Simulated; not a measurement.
# Ge6Mn6Sc, a composed functional: a self-consistent calculation at fixed positions

Program: an electronic-structure code (development build), plane waves with its own PAW datasets. The cell is a slab in vacuum. It was generated, and needn't be a real material.

## Input

Lengths are in Å, energies in eV and positions fractional. Keys for the starting density, mixing and convergence are left out.

```yaml
crystal:
  lattice:
    - [8.131929, 0.0, 0.0]
    - [0.007142, 5.194465, 0.0]
    - [0.0, 0.0, 20.21538044]
  atoms:
    - { symbol: Ge, position: [0.173312, 0.551961, 0.57952807] }
    - { symbol: Ge, position: [0.843414, 0.556699, 0.55694886] }
    - { symbol: Mn, position: [0.237208, 0.093752, 0.56099761] }
    - { symbol: Mn, position: [0.275153, 0.332559, 0.45900612] }
    - { symbol: Mn, position: [0.253669, 0.860641, 0.45642472] }
    - { symbol: Mn, position: [0.739141, 0.829964, 0.46304727] }
    - { symbol: Mn, position: [0.734091, 0.311035, 0.45420847] }
    - { symbol: Mn, position: [0.778743, 0.062027, 0.56316906] }
    - { symbol: Sc, position: [0.508847, 0.573701, 0.57707346] }
    - { symbol: Ge, position: [0.005338, 0.083252, 0.49721236] }
    - { symbol: Ge, position: [0.011568, 0.545271, 0.42315814] }
    - { symbol: Ge, position: [0.499485, 0.092442, 0.48671433] }
    - { symbol: Ge, position: [0.483965, 0.588097, 0.42047193] }
kpoints:
  mp_grid: { grid: [3, 4, 1], shift: [0.5, 0.5, 0.0] }
magnetization:
  spin_polarized: false
scf:
  occupations: { method: fermi_dirac }
  lower_state_search: "off"
hamiltonian:
  pseudopotentials: { kind: paw }
  xc: { exchange: r2scan, correlation: pbe }
efield:
  axis: 3
  dipole_correction: true
  amplitude: -0.294
basis:
  ecutwfc: 500
```

## Result

- Free energy: -51361.6573 eV per cell, -3950.8967 eV per atom (its zero depends on the PAW datasets)
- Energy extrapolated to zero smearing: -51361.3077 eV per cell
- Valence electrons: 185
- k-points at the start of the run: 6
- Spin: not polarised

Electrons near each atom are the smooth valence density's integral over a sphere (radii in Å: Ge 1.40, Mn 1.40, Sc 1.40). The spheres may overlap, only waves up to 11 Å⁻¹ are summed, and the values aren't ionic charges.

| Atom | Electrons |
|---|---|
| Ge 1 | 12.85 |
| Ge 2 | 13.01 |
| Mn 3 | 14.57 |
| Mn 4 | 14.87 |
| Mn 5 | 14.66 |
| Mn 6 | 14.67 |
| Mn 7 | 14.64 |
| Mn 8 | 14.50 |
| Sc 9 | 9.28 |
| Ge 10 | 13.30 |
| Ge 11 | 12.79 |
| Ge 12 | 13.38 |
| Ge 13 | 13.07 |

Long-wave Fourier components of the smooth valence density, as its integral over the cell times exp(-iG·r), in electrons:

| h k l | d, Å | Re | Im |
|---|---|---|---|
| 0 0 1 | 20.215 | -172 | -2.03 |
| 0 0 2 | 10.108 | 135 | 5.02 |
| 1 0 0 | 8.132 | 2.29 | -3.08 |
| 1 0 1 | 7.544 | -2.04 | 6.82 |
| 1 0 -1 | 7.544 | -2.41 | -2.57 |
| 0 0 3 | 6.739 | -85.7 | -9.37 |
| 1 0 2 | 6.336 | 2.11 | -8.43 |
| 1 0 -2 | 6.336 | 1.85 | 9.08 |
| 0 1 0 | 5.194 | -5.62 | -5.22 |
| 1 0 3 | 5.189 | -2.60 | 8.38 |
| 1 0 -3 | 5.189 | -0.27 | -14.9 |
| 0 0 4 | 5.054 | 34.1 | 14.8 |
| 0 1 1 | 5.031 | 4.23 | 10.5 |
| 0 1 -1 | 5.031 | -0.60 | 2.24 |

This state isn't known to be the ground state.
